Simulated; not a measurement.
# KPr2F7, r2SCAN: a self-consistent calculation at fixed positions

Program: an electronic-structure code (development build), plane waves with its own PAW datasets. The cell is a known structure type with other elements put in, at an estimated volume. It was generated, and needn't be a real material.

## Input

Lengths are in Å, energies in eV and positions fractional. Keys for the starting density, mixing and convergence are left out.

```yaml
crystal:
  lattice:
    - [6.741618, 0.0, 0.0]
    - [0.0, 4.354994, 0.0]
    - [-2.906972, 0.0, 5.97605]
  atoms:
    - { symbol: K, position: [0.5, 0.5, 0.0] }
    - { symbol: Pr, position: [0.1922, 0.0, 0.3088] }
    - { symbol: Pr, position: [0.8078, 0.0, 0.6912] }
    - { symbol: F, position: [0.543, 0.0, 0.329] }
    - { symbol: F, position: [0.457, 0.0, 0.671] }
    - { symbol: F, position: [0.1674, 0.0, 0.9546] }
    - { symbol: F, position: [0.8326, 0.0, 0.0454] }
    - { symbol: F, position: [0.2112, 0.5, 0.2932] }
    - { symbol: F, position: [0.7888, 0.5, 0.7068] }
    - { symbol: F, position: [0.0, 0.8928, 0.5] }
kpoints:
  mp_grid: { grid: [3, 4, 3], shift: [0.0, 0.5, 0.0] }
magnetization:
  spin_polarized: false
scf:
  occupations: { method: fermi_dirac }
  lower_state_search: standard
hamiltonian:
  pseudopotentials: { kind: paw }
  xc: r2scan
basis:
  ecutwfc: 500
```

## Result

- Free energy: -21124.5776 eV per cell, -2112.4578 eV per atom (its zero depends on the PAW datasets)
- Energy extrapolated to zero smearing: -21124.2804 eV per cell
- Valence electrons: 84
- k-points at the start of the run: 10
- Spin: not polarised

Electrons near each atom are the smooth valence density's integral over a sphere (radii in Å: K 1.40, Pr 1.40, F 0.96). The spheres may overlap, only waves up to 11 Å⁻¹ are summed, and the values aren't ionic charges.

| Atom | Electrons |
|---|---|
| K 1 | 7.77 |
| Pr 2 | 10.59 |
| Pr 3 | 10.59 |
| F 4 | 6.77 |
| F 5 | 6.77 |
| F 6 | 6.77 |
| F 7 | 6.77 |
| F 8 | 6.80 |
| F 9 | 6.80 |
| F 10 | 6.78 |

Long-wave Fourier components of the smooth valence density, as its integral over the cell times exp(-iG·r), in electrons:

| h k l | d, Å | Re | Im |
|---|---|---|---|
| 1 0 0 | 6.062 | 3.33 | 0.00 |
| 0 0 1 | 5.976 | -3.59 | 0.00 |
| 1 0 -1 | 5.674 | 18.2 | 0.00 |
| 0 1 0 | 4.355 | 28.0 | 4.01 |
| 1 0 1 | 3.550 | -20.5 | 0.00 |
| 1 1 0 | 3.537 | 6.82 | 3.77 |
| 1 -1 0 | 3.537 | 6.82 | -3.77 |
| 0 1 1 | 3.520 | -6.37 | -3.76 |
| 0 1 -1 | 3.520 | -6.37 | -3.76 |
| 1 1 -1 | 3.455 | 6.09 | -3.76 |
| 1 -1 -1 | 3.455 | 6.09 | 3.76 |
| 2 0 -1 | 3.361 | 11.3 | 0.00 |
| 1 0 -2 | 3.317 | -11.2 | 0.00 |
| 2 0 0 | 3.031 | -3.83 | 0.00 |

This state isn't known to be the ground state.
